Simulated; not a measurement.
# YHg, a composed functional: a self-consistent calculation at fixed positions

Program: an electronic-structure code (development build), plane waves with its own PAW datasets. The cell is a known structure type with other elements put in, then strained and with its atoms displaced. It was generated, and needn't be a real material.

## Input

Lengths are in Å, energies in eV and positions fractional. Keys for the starting density, mixing and convergence are left out.

```yaml
crystal:
  lattice:
    - [3.708759, 0.043157, 0.002553]
    - [0.043157, 3.74886, 0.007738]
    - [0.002553, 0.007738, 3.598861]
  atoms:
    - { symbol: "Y", position: [0.534266, 0.486396, 0.455423] }
    - { symbol: Hg, position: [0.988001, 0.017628, 0.999477] }
kpoints:
  mp_grid: { grid: [5, 5, 5], shift: [0.5, 0.0, 0.0] }
magnetization:
  spin_polarized: false
scf:
  occupations: { method: cold, width: 0.0212 }
  lower_state_search: "off"
hamiltonian:
  pseudopotentials: { kind: paw }
  xc: { exchange: { rpbe: 0.79, rpw86: 0.21 }, correlation: pbe }
basis:
  ecutwfc: 420
```

## Result

- Free energy: -17704.9268 eV per cell, -8852.4634 eV per atom (its zero depends on the PAW datasets)
- Energy extrapolated to zero smearing: -17704.9268 eV per cell
- Valence electrons: 31
- k-points at the start of the run: 63
- Spin: not polarised

Electrons near each atom are the smooth valence density's integral over a sphere (radii in Å: Y 1.40, Hg 1.40). The spheres may overlap, only waves up to 11 Å⁻¹ are summed, and the values aren't ionic charges.

| Atom | Electrons |
|---|---|
| Y 1 | 8.84 |
| Hg 2 | 18.72 |

Long-wave Fourier components of the smooth valence density, as its integral over the cell times exp(-iG·r), in electrons:

| h k l | d, Å | Re | Im |
|---|---|---|---|
| 0 1 0 | 3.748 | 8.08 | -2.19 |
| 1 0 0 | 3.708 | 8.22 | 2.50 |
| 0 0 1 | 3.599 | 8.28 | -1.71 |
| 1 1 0 | 2.667 | 15.6 | -0.97 |
| 1 -1 0 | 2.606 | 14.9 | 0.74 |
| 0 1 1 | 2.601 | 14.9 | 0.37 |
| 0 1 -1 | 2.591 | 15.0 | -2.07 |
| 1 0 1 | 2.584 | 15.1 | 1.13 |
| 1 0 -1 | 2.581 | 14.5 | -1.26 |
| 1 1 1 | 2.147 | 5.23 | -0.77 |
| 1 1 -1 | 2.139 | 5.45 | 0.99 |
| 1 -1 -1 | 2.113 | 5.46 | 3.30 |
| 1 -1 1 | 2.109 | 4.93 | 1.63 |
| 0 2 0 | 1.874 | 9.18 | -1.10 |

This state isn't known to be the ground state.
